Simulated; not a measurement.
# K4Sc2As4, HSE06: a self-consistent calculation at fixed positions

Program: an electronic-structure code (development build), plane waves with its own PAW datasets. The cell is a known structure type with other elements put in, then strained and with its atoms displaced. It was generated, and needn't be a real material.

## Input

Lengths are in Å, energies in eV and positions fractional. Keys for the starting density, mixing and convergence are left out.

```yaml
crystal:
  lattice:
    - [0.008374, -0.00269, 6.695083]
    - [6.779624, -3.595606, 3.357484]
    - [6.750961, 3.557232, -3.340486]
  atoms:
    - { symbol: K, position: [0.343407, 0.008014, 0.69489] }
    - { symbol: K, position: [0.659503, 0.97247, 0.309088] }
    - { symbol: K, position: [0.168973, 0.683975, 0.025129] }
    - { symbol: K, position: [0.822736, 0.312736, 0.969355] }
    - { symbol: Sc, position: [0.261526, 0.507277, 0.493064] }
    - { symbol: Sc, position: [0.745682, 0.505659, 0.495407] }
    - { symbol: As, position: [0.337182, 0.772839, 0.42811] }
    - { symbol: As, position: [0.669985, 0.23236, 0.558131] }
    - { symbol: As, position: [0.183357, 0.436745, 0.7817] }
    - { symbol: As, position: [0.820762, 0.568336, 0.224076] }
kpoints:
  mp_grid: { grid: [2, 2, 2], shift: [0, 0, 0] }
magnetization:
  spin_polarized: false
scf:
  occupations: { method: fermi_dirac, width: 0.0101 }
hamiltonian:
  pseudopotentials: { kind: paw }
  xc: hse06
basis:
  ecutwfc: 420
```

## Result

The hybrid ran on the mesh above. Its free energy and density were then corrected to a 4×3×3 mesh, by adding the change that a PBE run showed between the two meshes.

- Free energy: -29861.0241 eV per cell, -2986.1024 eV per atom (its zero depends on the PAW datasets)
- Valence electrons: 118
- k-points at the start of the run: 8
- Spin: not polarised

Electrons near each atom are the smooth valence density's integral over a sphere (radii in Å: K 1.40, Sc 1.40, As 1.40). The spheres may overlap, only waves up to 11 Å⁻¹ are summed, and the values aren't ionic charges.

| Atom | Electrons |
|---|---|
| K 1 | 7.82 |
| K 2 | 7.83 |
| K 3 | 7.84 |
| K 4 | 7.83 |
| Sc 5 | 9.80 |
| Sc 6 | 9.86 |
| As 7 | 14.25 |
| As 8 | 14.18 |
| As 9 | 14.07 |
| As 10 | 14.13 |

Long-wave Fourier components of the smooth valence density, as its integral over the cell times exp(-iG·r), in electrons:

| h k l | d, Å | Re | Im |
|---|---|---|---|
| 0 1 1 | 6.765 | 25.9 | -0.38 |
| 0 1 0 | 6.337 | -31.4 | 1.97 |
| 0 0 1 | 6.307 | -29.5 | -1.55 |
| 1 1 0 | 6.007 | 2.24 | -0.48 |
| 1 0 -1 | 5.995 | 0.93 | -1.57 |
| 1 1 -1 | 4.889 | -0.42 | 0.68 |
| 1 0 0 | 4.885 | -4.15 | 0.41 |
| 1 2 0 | 3.973 | 17.6 | -3.38 |
| 1 -1 -1 | 3.964 | 18.5 | 0.20 |
| 1 1 1 | 3.957 | -21.4 | 1.79 |
| 1 0 -2 | 3.952 | -19.8 | 2.32 |
| 0 2 1 | 3.824 | -17.3 | 1.09 |
| 0 1 2 | 3.805 | -17.2 | -3.12 |
| 1 2 1 | 3.745 | 3.36 | -0.28 |

This state isn't known to be the ground state.
